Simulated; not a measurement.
# AuF6Zn, a composed functional: a self-consistent calculation at fixed positions

Program: an electronic-structure code (development build), plane waves with its own PAW datasets. The cell is a known structure type with other elements put in, then strained and with its atoms displaced. It was generated, and needn't be a real material.

## Input

Lengths are in Å, energies in eV and positions fractional. Keys for the starting density, mixing and convergence are left out.

```yaml
crystal:
  lattice:
    - [2.581465, 4.350289, -0.057498]
    - [-2.583262, 4.351326, -0.102841]
    - [0.042542, -2.98617, 4.700347]
  atoms:
    - { symbol: Au, position: [0.00205, 0.017846, 0.991144] }
    - { symbol: F, position: [0.224513, 0.648102, 0.745605] }
    - { symbol: F, position: [0.876811, 0.2421, 0.75253] }
    - { symbol: F, position: [0.650828, 0.866341, 0.749923] }
    - { symbol: F, position: [0.773437, 0.344298, 0.25326] }
    - { symbol: F, position: [0.129547, 0.776192, 0.261215] }
    - { symbol: F, position: [0.35268, 0.120724, 0.256305] }
    - { symbol: Zn, position: [0.475112, 0.506989, 0.509509] }
kpoints:
  mp_grid: { grid: [4, 4, 4], shift: [0.5, 0.5, 0.5] }
magnetization:
  spin_polarized: false
scf:
  occupations: { method: fermi_dirac }
  lower_state_search: "off"
hamiltonian:
  pseudopotentials: { kind: paw }
  xc: { exchange: r2scan, correlation: pbe }
basis:
  ecutwfc: 500
```

## Result

- Free energy: -21339.5319 eV per cell, -2667.4415 eV per atom (its zero depends on the PAW datasets)
- Energy extrapolated to zero smearing: -21339.4759 eV per cell
- Valence electrons: 73
- k-points at the start of the run: 32
- Spin: not polarised

Electrons near each atom are the smooth valence density's integral over a sphere (radii in Å: Au 1.40, F 0.96, Zn 1.40). The spheres may overlap, only waves up to 11 Å⁻¹ are summed, and the values aren't ionic charges.

| Atom | Electrons |
|---|---|
| Au 1 | 18.92 |
| F 2 | 6.82 |
| F 3 | 6.82 |
| F 4 | 6.79 |
| F 5 | 6.77 |
| F 6 | 6.74 |
| F 7 | 6.85 |
| Zn 8 | 11.57 |

Long-wave Fourier components of the smooth valence density, as its integral over the cell times exp(-iG·r), in electrons:

| h k l | d, Å | Re | Im |
|---|---|---|---|
| 0 0 1 | 4.644 | 4.05 | 1.39 |
| 1 0 0 | 4.226 | 8.09 | -1.75 |
| 1 1 -1 | 4.195 | 6.88 | -3.50 |
| 0 1 0 | 4.189 | 7.31 | -1.01 |
| 0 1 -1 | 3.804 | 28.8 | -1.22 |
| 1 0 -1 | 3.750 | 28.5 | 1.34 |
| 1 1 0 | 3.629 | 28.0 | -1.42 |
| 1 1 -2 | 2.769 | 12.7 | -0.20 |
| 1 0 1 | 2.736 | 12.8 | 2.07 |
| 0 1 1 | 2.696 | 12.6 | -2.83 |
| 1 -1 0 | 2.582 | 3.80 | 2.37 |
| 2 1 -1 | 2.528 | 2.88 | 0.00 |
| 1 2 -1 | 2.528 | 4.86 | -1.47 |
| 0 1 -2 | 2.397 | -0.67 | -3.07 |

This state isn't known to be the ground state.
